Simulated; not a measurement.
# Pt5Sr, a composed functional: a self-consistent calculation at fixed positions

Program: an electronic-structure code (development build), plane waves with its own PAW datasets. The cell is strained, with displaced atoms. It was generated, and needn't be a real material.

## Input

Lengths are in Å, energies in eV and positions fractional. Keys for the starting density, mixing and convergence are left out.

```yaml
crystal:
  lattice:
    - [5.521557, -0.126624, 0.167644]
    - [-2.870438, 4.77462, -0.150696]
    - [0.135556, -0.062439, 4.441489]
  atoms:
    - { symbol: Pt, position: [0.526134, 0.005838, 0.512638] }
    - { symbol: Pt, position: [0.51699, 0.496188, 0.507955] }
    - { symbol: Pt, position: [0.990712, 0.501339, 0.493732] }
    - { symbol: Pt, position: [0.314103, 0.653735, 0.978658] }
    - { symbol: Pt, position: [0.655384, 0.336211, 0.009782] }
    - { symbol: Sr, position: [0.013287, 0.015559, 0.003461] }
kpoints:
  mp_grid: { grid: [4, 4, 4], shift: [0.0, 0.0, 0.5] }
magnetization:
  spin_polarized: false
scf:
  occupations: { method: cold, width: 0.253 }
  lower_state_search: "off"
hamiltonian:
  pseudopotentials: { kind: paw }
  xc: { exchange: r2scan, correlation: pbesol }
basis:
  ecutwfc: 500
```

## Result

- Free energy: -66316.8194 eV per cell, -11052.8032 eV per atom (its zero depends on the PAW datasets)
- Energy extrapolated to zero smearing: -66316.8304 eV per cell
- Valence electrons: 100
- k-points at the start of the run: 32
- Spin: not polarised

Electrons near each atom are the smooth valence density's integral over a sphere (radii in Å: Pt 1.40, Sr 1.40). The spheres may overlap, only waves up to 11 Å⁻¹ are summed, and the values aren't ionic charges.

| Atom | Electrons |
|---|---|
| Pt 1 | 17.07 |
| Pt 2 | 17.08 |
| Pt 3 | 17.13 |
| Pt 4 | 17.04 |
| Pt 5 | 17.11 |
| Sr 6 | 8.07 |

Long-wave Fourier components of the smooth valence density, as its integral over the cell times exp(-iG·r), in electrons:

| h k l | d, Å | Re | Im |
|---|---|---|---|
| 1 -1 0 | 4.851 | -21.6 | -1.82 |
| 0 1 0 | 4.706 | -23.4 | -1.93 |
| 1 0 0 | 4.665 | -21.1 | 2.84 |
| 0 0 1 | 4.434 | -7.46 | 2.15 |
| 1 -1 1 | 3.386 | 3.68 | -0.44 |
| 1 0 1 | 3.276 | 7.27 | -7.56 |
| 0 1 -1 | 3.270 | 5.98 | -0.53 |
| 0 1 1 | 3.186 | 2.13 | -0.18 |
| 1 -1 -1 | 3.170 | 7.41 | 0.62 |
| 1 0 -1 | 3.155 | 3.36 | -2.90 |
| 1 -2 0 | 2.781 | 14.1 | 4.35 |
| 2 -1 0 | 2.755 | 13.6 | 1.17 |
| 1 1 0 | 2.675 | 13.3 | 2.41 |
| 2 -2 0 | 2.425 | 19.2 | -4.36 |

This state isn't known to be the ground state.
